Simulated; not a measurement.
# Zr2K7Ge2, a composed functional: a self-consistent calculation at fixed positions

Program: an electronic-structure code (development build), plane waves with its own PAW datasets. The cell is a crystal's, with a point defect. It was generated, and needn't be a real material.

## Input

Lengths are in Å, energies in eV and positions fractional. Keys for the starting density, mixing and convergence are left out.

```yaml
crystal:
  lattice:
    - [-0.037389, 6.959961, 0.031383]
    - [6.98442, -0.037389, 0.07314]
    - [3.394228, 3.427266, -7.480365]
  atoms:
    - { symbol: Zr, position: [0.498469, 0.497855, 0.992214] }
    - { symbol: Zr, position: [0.23477, 0.749862, 0.511942] }
    - { symbol: K, position: [0.106853, 0.15891, 0.330691] }
    - { symbol: K, position: [0.912957, 0.823838, 0.825164] }
    - { symbol: K, position: [0.564459, 0.503142, 0.330787] }
    - { symbol: K, position: [0.502927, 0.9134, 0.658158] }
    - { symbol: K, position: [0.660115, 0.095549, 0.166782] }
    - { symbol: K, position: [0.841995, 0.440148, 0.66326] }
    - { symbol: K, position: [0.179992, 0.745341, 0.165161] }
    - { symbol: Ge, position: [0.002478, 0.001998, 0.997175] }
    - { symbol: Ge, position: [0.749517, 0.262297, 0.499637] }
kpoints:
  mp_grid: { grid: [3, 3, 3], shift: [0.0, 0.0, 0.5] }
magnetization:
  spin_polarized: false
scf:
  occupations: { method: cold, width: 0.0364 }
  lower_state_search: "off"
hamiltonian:
  pseudopotentials: { kind: paw }
  xc: { exchange: { pbe: 0.4, rpw86: 0.6 }, correlation: lda }
basis:
  ecutwfc: 420
```

## Result

- Free energy: -28166.3267 eV per cell, -2560.5752 eV per atom (its zero depends on the PAW datasets)
- Energy extrapolated to zero smearing: -28166.3264 eV per cell
- Valence electrons: 115
- k-points at the start of the run: 14
- Spin: not polarised

Electrons near each atom are the smooth valence density's integral over a sphere (radii in Å: Zr 1.40, K 1.40, Ge 1.40). The spheres may overlap, only waves up to 11 Å⁻¹ are summed, and the values aren't ionic charges.

| Atom | Electrons |
|---|---|
| Zr 1 | 10.06 |
| Zr 2 | 10.10 |
| K 3 | 8.03 |
| K 4 | 8.07 |
| K 5 | 8.04 |
| K 6 | 8.04 |
| K 7 | 8.04 |
| K 8 | 8.07 |
| K 9 | 8.04 |
| Ge 10 | 12.90 |
| Ge 11 | 13.06 |

Long-wave Fourier components of the smooth valence density, as its integral over the cell times exp(-iG·r), in electrons:

| h k l | d, Å | Re | Im |
|---|---|---|---|
| 0 0 1 | 7.531 | -4.57 | -5.56 |
| 0 1 0 | 6.387 | 7.23 | 1.89 |
| 1 0 0 | 6.340 | 4.93 | 10.8 |
| 1 0 1 | 6.296 | -3.13 | 0.14 |
| 0 1 1 | 6.285 | -0.11 | 9.64 |
| 1 -1 0 | 4.956 | -5.30 | -6.31 |
| 1 1 1 | 4.903 | 6.89 | 2.29 |
| 1 -1 1 | 4.156 | 38.3 | -4.07 |
| 1 1 0 | 4.149 | 42.4 | -3.02 |
| 1 -1 -1 | 4.124 | 32.1 | 4.73 |
| 0 1 -1 | 4.118 | 18.1 | 9.09 |
| 1 0 -1 | 4.090 | 15.3 | -8.29 |
| 1 1 2 | 4.069 | 38.0 | 5.21 |
| 1 0 2 | 4.054 | 4.71 | 6.23 |

This state isn't known to be the ground state.
